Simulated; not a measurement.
# KH, r2SCAN0: a self-consistent calculation at fixed positions

Program: an electronic-structure code (development build), plane waves with its own PAW datasets. The cell is strained, with displaced atoms. It was generated, and needn't be a real material.

## Input

Lengths are in Å, energies in eV and positions fractional. Keys for the starting density, mixing and convergence are left out.

```yaml
crystal:
  lattice:
    - [-0.002936, 2.874598, 2.848827]
    - [2.786652, 0.04489, 2.801001]
    - [2.84344, 2.88356, -0.011899]
  atoms:
    - { symbol: K, position: [0.989252, 0.005526, 0.030361] }
    - { symbol: H, position: [0.487091, 0.490885, 0.497301] }
kpoints:
  mp_grid: { grid: [3, 3, 3], shift: [0, 0, 0] }
magnetization:
  spin_polarized: false
scf:
  occupations: { method: fermi_dirac, width: 0.017 }
hamiltonian:
  pseudopotentials: { kind: paw }
  xc: r2scan0
basis:
  ecutwfc: 500
```

## Result

The hybrid ran on the mesh above. Its free energy and density were then corrected to a 6×6×5 mesh, by adding the change that an r2SCAN run showed between the two meshes.

- Free energy: -1558.9055 eV per cell, -779.4527 eV per atom (its zero depends on the PAW datasets)
- Valence electrons: 10
- k-points at the start of the run: 14
- Spin: not polarised

Electrons near each atom are the smooth valence density's integral over a sphere (radii in Å: K 1.40, H 0.66). The spheres may overlap, only waves up to 11 Å⁻¹ are summed, and the values aren't ionic charges.

| Atom | Electrons |
|---|---|
| K 1 | 7.83 |
| H 2 | 0.61 |

Long-wave Fourier components of the smooth valence density, as its integral over the cell times exp(-iG·r), in electrons:

| h k l | d, Å | Re | Im |
|---|---|---|---|
| 0 0 1 | 3.303 | 4.45 | -1.05 |
| 1 0 0 | 3.289 | 4.52 | 0.29 |
| 1 1 1 | 3.284 | 4.47 | -1.00 |
| 0 1 0 | 3.215 | 4.45 | -0.24 |
| 1 0 1 | 2.856 | 5.63 | -0.51 |
| 1 1 0 | 2.830 | 5.60 | 0.27 |
| 0 1 1 | 2.816 | 5.46 | -1.01 |
| 1 1 2 | 2.025 | 3.28 | -0.95 |
| 2 1 1 | 2.023 | 3.44 | -0.16 |
| 1 0 -1 | 2.018 | 3.34 | 0.79 |
| 0 1 -1 | 1.998 | 3.34 | 0.47 |
| 1 -1 0 | 1.986 | 3.32 | 0.31 |
| 1 2 1 | 1.975 | 3.24 | -0.46 |
| 2 1 2 | 1.730 | 1.74 | -0.67 |

This state isn't known to be the ground state.
